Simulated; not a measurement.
# Rh4Ge4Mg2, PBE: a self-consistent calculation at fixed positions

Program: an electronic-structure code (development build), plane waves with its own PAW datasets. The cell is a known structure type with other elements put in, at an estimated volume. It was generated, and needn't be a real material.

## Input

Lengths are in Å, energies in eV and positions fractional. Keys for the starting density, mixing and convergence are left out.

```yaml
crystal:
  lattice:
    - [6.610858, 0.0, 0.0]
    - [0.0, 6.610858, 0.0]
    - [0.0, 0.0, 3.893642]
  atoms:
    - { symbol: Rh, position: [0.17829, 0.67829, 0.5] }
    - { symbol: Rh, position: [0.32171, 0.17829, 0.5] }
    - { symbol: Rh, position: [0.82171, 0.32171, 0.5] }
    - { symbol: Rh, position: [0.67829, 0.82171, 0.5] }
    - { symbol: Ge, position: [0.37965, 0.87966, 0.0] }
    - { symbol: Ge, position: [0.12034, 0.37965, 0.0] }
    - { symbol: Ge, position: [0.62035, 0.12034, 0.0] }
    - { symbol: Ge, position: [0.87966, 0.62035, 0.0] }
    - { symbol: Mg, position: [0.0, 0.0, 0.0] }
    - { symbol: Mg, position: [0.5, 0.5, 0.0] }
kpoints:
  mp_grid: { grid: [3, 3, 5], shift: [0.0, 0.0, 0.0] }
magnetization:
  spin_polarized: false
scf:
  occupations: { method: fermi_dirac }
  lower_state_search: "off"
hamiltonian:
  pseudopotentials: { kind: paw }
  xc: pbe
basis:
  ecutwfc: 420
```

## Result

- Free energy: -46639.3469 eV per cell, -4663.9347 eV per atom (its zero depends on the PAW datasets)
- Energy extrapolated to zero smearing: -46639.2238 eV per cell
- Valence electrons: 144
- k-points at the start of the run: 9
- Spin: not polarised

Electrons near each atom are the smooth valence density's integral over a sphere (radii in Å: Rh 1.40, Ge 1.40, Mg 1.40). The spheres may overlap, only waves up to 11 Å⁻¹ are summed, and the values aren't ionic charges.

| Atom | Electrons |
|---|---|
| Rh 1 | 16.01 |
| Rh 2 | 16.01 |
| Rh 3 | 16.01 |
| Rh 4 | 16.01 |
| Ge 5 | 13.20 |
| Ge 6 | 13.20 |
| Ge 7 | 13.20 |
| Ge 8 | 13.20 |
| Mg 9 | 9.09 |
| Mg 10 | 9.09 |

Long-wave Fourier components of the smooth valence density, as its integral over the cell times exp(-iG·r), in electrons:

| h k l | d, Å | Re | Im |
|---|---|---|---|
| 1 1 0 | 4.675 | -18.6 | 0.00 |
| 1 -1 0 | 4.675 | -18.6 | 0.00 |
| 0 0 1 | 3.894 | 8.30 | 0.00 |
| 0 2 0 | 3.305 | -11.6 | 0.00 |
| 2 0 0 | 3.305 | -11.6 | 0.00 |
| 1 1 1 | 2.992 | 1.78 | 0.00 |
| 1 1 -1 | 2.992 | 1.78 | 0.00 |
| 1 -1 1 | 2.992 | 1.78 | 0.00 |
| 1 -1 -1 | 2.992 | 1.78 | 0.00 |
| 1 2 0 | 2.957 | -3.68 | 0.00 |
| 1 -2 0 | 2.957 | 3.68 | 0.00 |
| 2 1 0 | 2.957 | 3.68 | 0.00 |
| 2 -1 0 | 2.957 | -3.68 | 0.00 |
| 0 2 1 | 2.520 | 37.5 | 0.00 |

This state isn't known to be the ground state.
